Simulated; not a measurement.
# LuO, PBE: a self-consistent calculation at fixed positions

Program: an electronic-structure code (development build), plane waves with its own PAW datasets. The cell is a known structure type with other elements put in, at an estimated volume. It was generated, and needn't be a real material.

## Input

Lengths are in Å, energies in eV and positions fractional. Keys for the starting density, mixing and convergence are left out.

```yaml
crystal:
  lattice:
    - [0.0, 2.320347, 2.320347]
    - [2.320347, 0.0, 2.320347]
    - [2.320347, 2.320347, 0.0]
  atoms:
    - { symbol: Lu, position: [0.0, 0.0, 0.0] }
    - { symbol: O, position: [0.5, 0.5, 0.5] }
kpoints:
  mp_grid: { grid: [7, 7, 7], shift: [0.0, 0.0, 0.0] }
magnetization:
  spin_polarized: false
scf:
  occupations: { method: fermi_dirac, width: 0.1314 }
  lower_state_search: "off"
hamiltonian:
  pseudopotentials: { kind: paw }
  xc: pbe
basis:
  ecutwfc: 420
```

## Result

- Free energy: -15302.5398 eV per cell, -7651.2699 eV per atom (its zero depends on the PAW datasets)
- Energy extrapolated to zero smearing: -15302.5228 eV per cell
- Valence electrons: 31
- k-points at the start of the run: 20
- Spin: not polarised

Electrons near each atom are the smooth valence density's integral over a sphere (radii in Å: Lu 1.40, O 0.95). The spheres may overlap, only waves up to 11 Å⁻¹ are summed, and the values aren't ionic charges.

| Atom | Electrons |
|---|---|
| Lu 1 | 23.26 |
| O 2 | 5.72 |

Long-wave Fourier components of the smooth valence density, as the integral over the cell of the density times exp(-iG·r), in electrons:

| h k l | d, Å | Re | Im |
|---|---|---|---|
| 0 0 1 | 2.679 | 11.9 | 0.00 |
| 0 1 0 | 2.679 | 11.9 | 0.00 |
| 1 0 0 | 2.679 | 11.9 | 0.00 |
| 1 1 1 | 2.679 | 11.9 | 0.00 |
| 0 1 1 | 2.320 | 18.0 | 0.00 |
| 1 0 1 | 2.320 | 18.0 | 0.00 |
| 1 1 0 | 2.320 | 18.0 | 0.00 |
| 0 1 -1 | 1.641 | 12.0 | 0.00 |
| 1 0 -1 | 1.641 | 12.0 | 0.00 |
| 1 1 2 | 1.641 | 12.0 | 0.00 |
| 1 2 1 | 1.641 | 12.0 | 0.00 |
| 1 -1 0 | 1.641 | 12.0 | 0.00 |
| 2 1 1 | 1.641 | 12.0 | 0.00 |
| 0 1 2 | 1.399 | 6.03 | 0.00 |

This state isn't known to be the ground state.
